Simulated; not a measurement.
# Cr2Sb4, PBE: a self-consistent calculation at fixed positions

Program: an electronic-structure code (development build), plane waves with its own PAW datasets. The cell is disordered. It was generated, and needn't be a real material.

## Input

Lengths are in Å, energies in eV and positions fractional. Keys for the starting density, mixing and convergence are left out.

```yaml
crystal:
  lattice:
    - [4.587248, 0.583956, -0.42491]
    - [-0.462243, 5.153484, -0.39851]
    - [-0.798681, 0.483902, 5.82123]
  atoms:
    - { symbol: Cr, position: [0.544754, 0.36554, 0.898189] }
    - { symbol: Cr, position: [0.046705, 0.079942, 0.824709] }
    - { symbol: Sb, position: [0.963101, 0.054216, 0.295912] }
    - { symbol: Sb, position: [0.501747, 0.889111, 0.607129] }
    - { symbol: Sb, position: [0.069721, 0.599707, 0.059688] }
    - { symbol: Sb, position: [0.533521, 0.39628, 0.412771] }
kpoints:
  mp_grid: { grid: [4, 4, 3], shift: [0.5, 0.5, 0.0] }
magnetization:
  spin_polarized: false
scf:
  occupations: { method: fermi_dirac }
  lower_state_search: "off"
hamiltonian:
  pseudopotentials: { kind: paw }
  xc: pbe
basis:
  ecutwfc: 420
```

## Result

- Free energy: -32688.2189 eV per cell, -5448.0365 eV per atom (its zero depends on the PAW datasets)
- Energy extrapolated to zero smearing: -32688.0496 eV per cell
- Valence electrons: 88
- k-points at the start of the run: 24
- Spin: not polarised

Electrons near each atom are the smooth valence density's integral over a sphere (radii in Å: Cr 1.40, Sb 1.40). The spheres may overlap, only waves up to 11 Å⁻¹ are summed, and the values aren't ionic charges.

| Atom | Electrons |
|---|---|
| Cr 1 | 13.11 |
| Cr 2 | 13.11 |
| Sb 3 | 13.16 |
| Sb 4 | 13.19 |
| Sb 5 | 13.20 |
| Sb 6 | 13.20 |

Long-wave Fourier components of the smooth valence density, as the integral over the cell of the density times exp(-iG·r), in electrons:

| h k l | d, Å | Re | Im |
|---|---|---|---|
| 0 0 1 | 5.757 | 3.05 | 2.99 |
| 0 1 0 | 5.183 | 3.83 | -11.3 |
| 1 0 0 | 4.531 | -1.16 | 0.14 |
| 1 0 -1 | 4.003 | 17.1 | 5.84 |
| 0 1 1 | 3.906 | -10.7 | 5.34 |
| 0 1 -1 | 3.800 | -12.1 | -9.01 |
| 1 1 0 | 3.497 | 22.1 | 3.74 |
| 1 -1 0 | 3.331 | 11.6 | -4.60 |
| 1 0 1 | 3.238 | 19.7 | -15.4 |
| 1 1 -1 | 3.205 | -9.54 | 15.2 |
| 1 -1 -1 | 3.132 | -2.85 | -7.11 |
| 0 0 2 | 2.878 | 2.18 | 14.2 |
| 1 1 1 | 2.811 | 11.1 | 4.69 |
| 1 0 -2 | 2.707 | -8.86 | 0.02 |

This state isn't known to be the ground state. Spin polarisation was switched off, and a magnetic state may lie much lower.
